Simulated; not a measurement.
# V4Zn2Te8, PBE: a self-consistent calculation at fixed positions

Program: an electronic-structure code (development build), plane waves with its own PAW datasets. The cell is a slab in vacuum. It was generated, and needn't be a real material.

## Input

Lengths are in Å, energies in eV and positions fractional. Keys for the starting density, mixing and convergence are left out.

```yaml
crystal:
  lattice:
    - [7.522148, 0.0, 0.0]
    - [-2.480823, -5.459125, 0.0]
    - [0.0, 0.0, 21.161722]
  atoms:
    - { symbol: V, position: [0.105276, 0.571642, 0.057985] }
    - { symbol: V, position: [0.494484, 0.778089, 0.323439] }
    - { symbol: Zn, position: [0.326953, 0.180136, 0.188807] }
    - { symbol: Zn, position: [0.675932, 0.37482, 0.437141] }
    - { symbol: V, position: [0.676634, 0.815212, 0.135132] }
    - { symbol: V, position: [0.06087, 0.076578, 0.373013] }
    - { symbol: Te, position: [0.809227, 0.160905, 0.028486] }
    - { symbol: Te, position: [0.201683, 0.371417, 0.297976] }
    - { symbol: Te, position: [0.399775, 0.487281, 0.092966] }
    - { symbol: Te, position: [0.791988, 0.693532, 0.342477] }
    - { symbol: Te, position: [0.983694, 0.747379, 0.157125] }
    - { symbol: Te, position: [0.390031, 0.966196, 0.406139] }
    - { symbol: Te, position: [0.616285, 0.063143, 0.216104] }
    - { symbol: Te, position: [0.960944, 0.292731, 0.470199] }
kpoints:
  mp_grid: { grid: [3, 4, 1], shift: [0.0, 0.0, 0.0] }
magnetization:
  spin_polarized: false
scf:
  occupations: { method: fermi_dirac }
  lower_state_search: "off"
hamiltonian:
  pseudopotentials: { kind: paw }
  xc: pbe
basis:
  ecutwfc: 420
```

## Result

- Free energy: -74122.5120 eV per cell, -5294.4651 eV per atom (its zero depends on the PAW datasets)
- Energy extrapolated to zero smearing: -74122.0752 eV per cell
- Valence electrons: 204
- k-points at the start of the run: 7
- Spin: not polarised

Electrons near each atom are the smooth valence density's integral over a sphere (radii in Å: V 1.40, Zn 1.40, Te 1.40). The spheres may overlap, only waves up to 11 Å⁻¹ are summed, and the values aren't ionic charges.

| Atom | Electrons |
|---|---|
| V 1 | 11.89 |
| V 2 | 12.23 |
| Zn 3 | 11.10 |
| Zn 4 | 11.21 |
| V 5 | 12.28 |
| V 6 | 12.31 |
| Te 7 | 14.06 |
| Te 8 | 14.31 |
| Te 9 | 14.32 |
| Te 10 | 14.29 |
| Te 11 | 14.16 |
| Te 12 | 14.25 |
| Te 13 | 14.24 |
| Te 14 | 14.12 |

Long-wave Fourier components of the smooth valence density, as its integral over the cell times exp(-iG·r), in electrons:

| h k l | d, Å | Re | Im |
|---|---|---|---|
| 0 0 1 | 21.162 | -1.98 | -131 |
| 0 0 2 | 10.581 | 1.44 | 4.46 |
| 0 0 3 | 7.054 | 4.65 | -56.3 |
| 1 0 0 | 6.848 | 1.27 | 9.15 |
| 1 0 1 | 6.516 | -2.40 | 10.5 |
| 1 0 -1 | 6.516 | -0.25 | -9.78 |
| 1 0 2 | 5.749 | 22.5 | 14.0 |
| 1 0 -2 | 5.749 | 21.0 | 11.3 |
| 1 -1 0 | 5.526 | -1.09 | 22.9 |
| 0 1 0 | 5.459 | 4.88 | -7.79 |
| 1 -1 1 | 5.347 | 10.0 | -0.16 |
| 1 -1 -1 | 5.347 | -6.84 | 25.2 |
| 0 0 4 | 5.290 | -27.0 | -0.79 |
| 0 1 1 | 5.286 | -1.68 | 4.04 |

This state isn't known to be the ground state.
